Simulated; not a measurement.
# Cl8Pa2, r2SCAN: a self-consistent calculation at fixed positions

Program: an electronic-structure code (development build), plane waves with its own PAW datasets. The cell is a known structure type with other elements put in, at an estimated volume. It was generated, and needn't be a real material.

## Input

Lengths are in Å, energies in eV and positions fractional. Keys for the starting density, mixing and convergence are left out.

```yaml
crystal:
  lattice:
    - [-4.221495, 4.221495, 3.806713]
    - [4.221495, -4.221495, 3.806713]
    - [4.221495, 4.221495, -3.806713]
  atoms:
    - { symbol: Cl, position: [0.361, 0.804, 0.557] }
    - { symbol: Cl, position: [0.804, 0.747, 0.443] }
    - { symbol: Cl, position: [0.747, 0.804, 0.943] }
    - { symbol: Cl, position: [0.804, 0.361, 0.057] }
    - { symbol: Cl, position: [0.639, 0.196, 0.443] }
    - { symbol: Cl, position: [0.196, 0.639, 0.943] }
    - { symbol: Cl, position: [0.253, 0.196, 0.057] }
    - { symbol: Cl, position: [0.196, 0.253, 0.557] }
    - { symbol: Pa, position: [0.125, 0.875, 0.25] }
    - { symbol: Pa, position: [0.875, 0.125, 0.75] }
kpoints:
  mp_grid: { grid: [3, 3, 3], shift: [0.0, 0.0, 0.0] }
magnetization:
  spin_polarized: false
scf:
  occupations: { method: fermi_dirac }
  lower_state_search: "off"
hamiltonian:
  pseudopotentials: { kind: paw }
  xc: r2scan
basis:
  ecutwfc: 500
```

## Result

- Free energy: -36004.8357 eV per cell, -3600.4836 eV per atom (its zero depends on the PAW datasets)
- Energy extrapolated to zero smearing: -36004.5993 eV per cell
- Valence electrons: 82
- k-points at the start of the run: 6
- Spin: not polarised

Electrons near each atom are the smooth valence density's integral over a sphere (radii in Å: Cl 1.28, Pa 1.40). The spheres may overlap, only waves up to 11 Å⁻¹ are summed, and the values aren't ionic charges.

| Atom | Electrons |
|---|---|
| Cl 1 | 6.27 |
| Cl 2 | 6.27 |
| Cl 3 | 6.27 |
| Cl 4 | 6.27 |
| Cl 5 | 6.27 |
| Cl 6 | 6.27 |
| Cl 7 | 6.27 |
| Cl 8 | 6.27 |
| Pa 9 | 9.59 |
| Pa 10 | 9.59 |

Long-wave Fourier components of the smooth valence density, as its integral over the cell times exp(-iG·r), in electrons:

| h k l | d, Å | Re | Im |
|---|---|---|---|
| 0 1 0 | 5.654 | 13.0 | 0.00 |
| 0 1 -1 | 5.654 | -13.0 | 0.00 |
| 1 0 0 | 5.654 | 13.0 | 0.00 |
| 1 0 -1 | 5.654 | 13.0 | 0.00 |
| 1 -1 1 | 4.221 | -19.2 | 0.00 |
| 1 -1 -1 | 4.221 | 19.2 | 0.00 |
| 0 1 1 | 3.383 | -1.54 | 0.00 |
| 0 1 -2 | 3.383 | 1.54 | 0.00 |
| 1 0 -2 | 3.383 | 1.54 | 0.00 |
| 1 -2 0 | 3.383 | 1.54 | 0.00 |
| 1 -2 1 | 3.383 | 1.54 | 0.00 |
| 2 -1 0 | 3.383 | 1.54 | 0.00 |
| 2 -1 -1 | 3.383 | -1.54 | 0.00 |
| 1 0 1 | 3.383 | 1.54 | 0.00 |

This state isn't known to be the ground state.
